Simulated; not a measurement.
# Tm2Co4, PBE: a self-consistent calculation at fixed positions

Program: an electronic-structure code (development build), plane waves with its own PAW datasets. The cell is a known structure type with other elements put in, at an estimated volume. It was generated, and needn't be a real material.

## Input

Lengths are in Å, energies in eV and positions fractional. Keys for the starting density, mixing and convergence are left out.

```yaml
crystal:
  lattice:
    - [0.0, 3.669944, 3.669944]
    - [3.669944, 0.0, 3.669944]
    - [3.669944, 3.669944, 0.0]
  atoms:
    - { symbol: Tm, position: [0.0, 0.0, 0.0] }
    - { symbol: Tm, position: [0.25, 0.25, 0.25] }
    - { symbol: Co, position: [0.625, 0.625, 0.625] }
    - { symbol: Co, position: [0.125, 0.625, 0.625] }
    - { symbol: Co, position: [0.625, 0.625, 0.125] }
    - { symbol: Co, position: [0.625, 0.125, 0.625] }
kpoints:
  mp_grid: { grid: [4, 4, 4], shift: [0.0, 0.0, 0.0] }
magnetization:
  spin_polarized: false
scf:
  occupations: { method: fermi_dirac }
  lower_state_search: "off"
hamiltonian:
  pseudopotentials: { kind: paw }
  xc: pbe
basis:
  ecutwfc: 420
```

## Result

- Free energy: -46327.4091 eV per cell, -7721.2349 eV per atom (its zero depends on the PAW datasets)
- Energy extrapolated to zero smearing: -46326.8536 eV per cell
- Valence electrons: 114
- k-points at the start of the run: 8
- Spin: not polarised

Electrons near each atom are the smooth valence density's integral over a sphere (radii in Å: Tm 1.40, Co 1.39). The spheres may overlap, only waves up to 11 Å⁻¹ are summed, and the values aren't ionic charges.

| Atom | Electrons |
|---|---|
| Tm 1 | 20.98 |
| Tm 2 | 20.98 |
| Co 3 | 16.60 |
| Co 4 | 16.60 |
| Co 5 | 16.60 |
| Co 6 | 16.60 |

Long-wave Fourier components of the smooth valence density, as its integral over the cell times exp(-iG·r), in electrons:

| h k l | d, Å | Re | Im |
|---|---|---|---|
| 1 1 1 | 4.238 | -1.96 | -1.96 |
| 0 0 1 | 4.238 | -1.96 | 1.96 |
| 0 1 0 | 4.238 | -1.96 | 1.96 |
| 1 0 0 | 4.238 | -1.96 | 1.96 |
| 1 1 2 | 2.595 | 28.7 | 0.00 |
| 1 2 1 | 2.595 | 28.7 | 0.00 |
| 1 -1 0 | 2.595 | 28.7 | 0.00 |
| 2 1 1 | 2.595 | 28.7 | 0.00 |
| 0 1 -1 | 2.595 | 28.7 | 0.00 |
| 1 0 -1 | 2.595 | 28.7 | 0.00 |
| 0 2 1 | 2.213 | 27.4 | 27.4 |
| 1 2 2 | 2.213 | 27.4 | -27.4 |
| 2 0 1 | 2.213 | 27.4 | 27.4 |
| 2 1 2 | 2.213 | 27.4 | -27.4 |

This state isn't known to be the ground state.
